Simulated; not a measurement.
# Pd2F8, PBE: a self-consistent calculation at fixed positions

Program: an electronic-structure code (development build), plane waves with its own PAW datasets. The cell is a known structure type with other elements put in, at an estimated volume. It was generated, and needn't be a real material.

## Input

Lengths are in Å, energies in eV and positions fractional. Keys for the starting density, mixing and convergence are left out.

```yaml
crystal:
  lattice:
    - [0.0, 4.692727, 2.88721]
    - [0.0, -4.692727, 2.88721]
    - [4.847399, 0.0, -2.88721]
  atoms:
    - { symbol: Pd, position: [0.0, 0.0, 0.0] }
    - { symbol: Pd, position: [0.75, 0.25, 0.5] }
    - { symbol: F, position: [0.2787, 0.0055, 0.3182] }
    - { symbol: F, position: [0.6873, 0.9605, 0.6818] }
    - { symbol: F, position: [0.7105, 0.9373, 0.1818] }
    - { symbol: F, position: [0.7555, 0.5287, 0.8182] }
    - { symbol: F, position: [0.7701, 0.4919, 0.326] }
    - { symbol: F, position: [0.1659, 0.4441, 0.674] }
    - { symbol: F, position: [0.1941, 0.4159, 0.174] }
    - { symbol: F, position: [0.2419, 0.0201, 0.826] }
kpoints:
  mp_grid: { grid: [4, 4, 4], shift: [0.5, 0.5, 0.5] }
magnetization:
  spin_polarized: false
scf:
  occupations: { method: fermi_dirac }
  lower_state_search: "off"
hamiltonian:
  pseudopotentials: { kind: paw }
  xc: pbe
basis:
  ecutwfc: 420
```

## Result

- Free energy: -20402.1871 eV per cell, -2040.2187 eV per atom (its zero depends on the PAW datasets)
- Energy extrapolated to zero smearing: -20402.1764 eV per cell
- Valence electrons: 92
- k-points at the start of the run: 15
- Spin: not polarised

Electrons near each atom are the smooth valence density's integral over a sphere (radii in Å: Pd 1.40, F 0.96). The spheres may overlap, only waves up to 11 Å⁻¹ are summed, and the values aren't ionic charges.

| Atom | Electrons |
|---|---|
| Pd 1 | 17.78 |
| Pd 2 | 17.78 |
| F 3 | 6.63 |
| F 4 | 6.63 |
| F 5 | 6.63 |
| F 6 | 6.63 |
| F 7 | 6.65 |
| F 8 | 6.65 |
| F 9 | 6.65 |
| F 10 | 6.65 |

Long-wave Fourier components of the smooth valence density, as its integral over the cell times exp(-iG·r), in electrons:

| h k l | d, Å | Re | Im |
|---|---|---|---|
| 0 1 0 | 4.386 | 14.5 | -15.6 |
| 0 1 -1 | 4.386 | 15.6 | 14.5 |
| 1 0 0 | 4.386 | 15.6 | 14.5 |
| 1 0 -1 | 4.386 | 14.5 | -15.6 |
| 1 -1 1 | 3.372 | 27.6 | 0.00 |
| 1 -1 -1 | 3.372 | 27.6 | 0.00 |
| 0 1 1 | 2.701 | 10.2 | 10.3 |
| 0 1 -2 | 2.701 | 10.3 | -10.2 |
| 1 0 1 | 2.701 | 10.3 | -10.2 |
| 1 0 -2 | 2.701 | 10.2 | 10.3 |
| 1 -2 0 | 2.646 | 9.66 | -9.77 |
| 1 -2 1 | 2.646 | 9.77 | 9.66 |
| 2 -1 0 | 2.646 | 9.77 | -9.66 |
| 2 -1 -1 | 2.646 | 9.66 | 9.77 |

This state isn't known to be the ground state.
